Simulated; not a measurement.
# Ce4Ag4Ge4, a composed functional: a self-consistent calculation at fixed positions

Program: an electronic-structure code (development build), plane waves with its own PAW datasets. The cell is strained, with displaced atoms. It was generated, and needn't be a real material.

## Input

Lengths are in Å, energies in eV and positions fractional. Keys for the starting density, mixing and convergence are left out.

```yaml
crystal:
  lattice:
    - [6.825518, 3.914972, 0.087892]
    - [-2.343548, 4.033402, 0.055952]
    - [2.268084, 4.099462, 7.958437]
  atoms:
    - { symbol: Ce, position: [0.36339, 0.39006, 0.236339] }
    - { symbol: Ce, position: [0.885397, 0.869762, 0.238254] }
    - { symbol: Ce, position: [0.141707, 0.137782, 0.745675] }
    - { symbol: Ce, position: [0.603274, 0.608356, 0.765881] }
    - { symbol: Ag, position: [0.162888, 0.473981, 0.009049] }
    - { symbol: Ag, position: [0.669114, 0.972971, 0.011546] }
    - { symbol: Ag, position: [0.059955, 0.728675, 0.505642] }
    - { symbol: Ag, position: [0.591233, 0.260376, 0.491065] }
    - { symbol: Ge, position: [0.424917, 0.777217, 0.44522] }
    - { symbol: Ge, position: [0.954198, 0.246683, 0.449662] }
    - { symbol: Ge, position: [0.354244, 0.03304, 0.964033] }
    - { symbol: Ge, position: [0.855737, 0.533234, 0.965246] }
kpoints:
  mp_grid: { grid: [3, 4, 3], shift: [0.5, 0.0, 0.5] }
magnetization:
  spin_polarized: false
scf:
  occupations: { method: gaussian, width: 0.0273 }
  lower_state_search: "off"
hamiltonian:
  pseudopotentials: { kind: paw }
  xc: { exchange: { slater: 0.78, rpw86: 0.22 }, correlation: pbe }
basis:
  ecutwfc: 420
```

## Result

- Free energy: -72269.0360 eV per cell, -6022.4197 eV per atom (its zero depends on the PAW datasets)
- Energy extrapolated to zero smearing: -72269.0261 eV per cell
- Valence electrons: 180
- k-points at the start of the run: 19
- Spin: not polarised

Electrons near each atom are the smooth valence density's integral over a sphere (radii in Å: Ce 1.40, Ag 1.40, Ge 1.40). The spheres may overlap, only waves up to 11 Å⁻¹ are summed, and the values aren't ionic charges.

| Atom | Electrons |
|---|---|
| Ce 1 | 9.24 |
| Ce 2 | 9.21 |
| Ce 3 | 9.21 |
| Ce 4 | 9.23 |
| Ag 5 | 18.19 |
| Ag 6 | 18.11 |
| Ag 7 | 18.17 |
| Ag 8 | 18.06 |
| Ge 9 | 12.83 |
| Ge 10 | 12.95 |
| Ge 11 | 12.97 |
| Ge 12 | 12.88 |

Long-wave Fourier components of the smooth valence density, as its integral over the cell times exp(-iG·r), in electrons:

| h k l | d, Å | Re | Im |
|---|---|---|---|
| 0 0 1 | 7.883 | 3.11 | -5.42 |
| 1 0 1 | 7.103 | -1.74 | -1.17 |
| 1 0 0 | 6.978 | 2.44 | -1.55 |
| 0 1 1 | 4.502 | 0.73 | -0.11 |
| 0 1 0 | 4.443 | -2.52 | -0.49 |
| 1 0 2 | 4.416 | 2.71 | -0.19 |
| 1 0 -1 | 4.326 | -3.12 | 0.46 |
| 1 -1 0 | 4.022 | -17.8 | 1.93 |
| 1 1 1 | 4.001 | -30.0 | -1.98 |
| 0 0 2 | 3.942 | 70.2 | 18.9 |
| 2 0 1 | 3.933 | -27.8 | 0.51 |
| 1 1 2 | 3.615 | 7.25 | 18.1 |
| 1 -1 -1 | 3.597 | -7.36 | 12.8 |
| 1 -1 1 | 3.569 | 16.9 | 16.4 |

This state isn't known to be the ground state.
